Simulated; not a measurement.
# YCsPt2, a composed functional: a self-consistent calculation at fixed positions

Program: an electronic-structure code (development build), plane waves with its own PAW datasets. The cell is a known structure type with other elements put in, then strained and with its atoms displaced. It was generated, and needn't be a real material.

## Input

Lengths are in Å, energies in eV and positions fractional. Keys for the starting density, mixing and convergence are left out.

```yaml
crystal:
  lattice:
    - [4.015392, -0.057598, -0.006015]
    - [-2.057577, 3.506257, 0.002318]
    - [-2.035639, 1.186454, 7.310383]
  atoms:
    - { symbol: "Y", position: [0.53625, 0.502057, 0.479053] }
    - { symbol: Cs, position: [0.065828, 0.006481, 0.024598] }
    - { symbol: Pt, position: [0.32455, 0.789787, 0.664969] }
    - { symbol: Pt, position: [0.787723, 0.233855, 0.300655] }
kpoints:
  mp_grid: { grid: [5, 5, 3], shift: [0.5, 0.5, 0.5] }
magnetization:
  spin_polarized: false
scf:
  occupations: { method: fermi_dirac }
  lower_state_search: "off"
hamiltonian:
  pseudopotentials: { kind: paw }
  xc: { exchange: r2scan, correlation: pbe }
basis:
  ecutwfc: 500
```

## Result

- Free energy: -34615.1853 eV per cell, -8653.7963 eV per atom (its zero depends on the PAW datasets)
- Energy extrapolated to zero smearing: -34615.1823 eV per cell
- Valence electrons: 56
- k-points at the start of the run: 38
- Spin: not polarised

Electrons near each atom are the smooth valence density's integral over a sphere (radii in Å: Y 1.40, Cs 1.40, Pt 1.40). The spheres may overlap, only waves up to 11 Å⁻¹ are summed, and the values aren't ionic charges.

| Atom | Electrons |
|---|---|
| Y 1 | 9.25 |
| Cs 2 | 6.77 |
| Pt 3 | 17.13 |
| Pt 4 | 17.27 |

Long-wave Fourier components of the smooth valence density, as its integral over the cell times exp(-iG·r), in electrons:

| h k l | d, Å | Re | Im |
|---|---|---|---|
| 0 0 1 | 7.308 | -15.8 | -3.81 |
| 0 0 2 | 3.654 | -6.30 | -3.19 |
| 1 -1 -1 | 3.477 | 6.24 | -2.15 |
| 0 1 0 | 3.434 | 2.03 | -0.43 |
| 1 0 0 | 3.391 | -5.01 | 0.85 |
| 1 -1 0 | 3.349 | -14.0 | 4.05 |
| 0 1 1 | 3.313 | -13.9 | -0.78 |
| 1 0 -1 | 3.280 | -9.36 | 6.10 |
| 1 -1 -2 | 2.965 | 20.9 | -9.84 |
| 0 1 -1 | 2.936 | 25.3 | -3.67 |
| 1 0 1 | 2.906 | 27.1 | -6.87 |
| 1 -1 1 | 2.742 | 6.67 | -2.39 |
| 0 1 2 | 2.723 | 10.1 | -0.17 |
| 1 0 -2 | 2.707 | 11.9 | -6.87 |

This state isn't known to be the ground state.
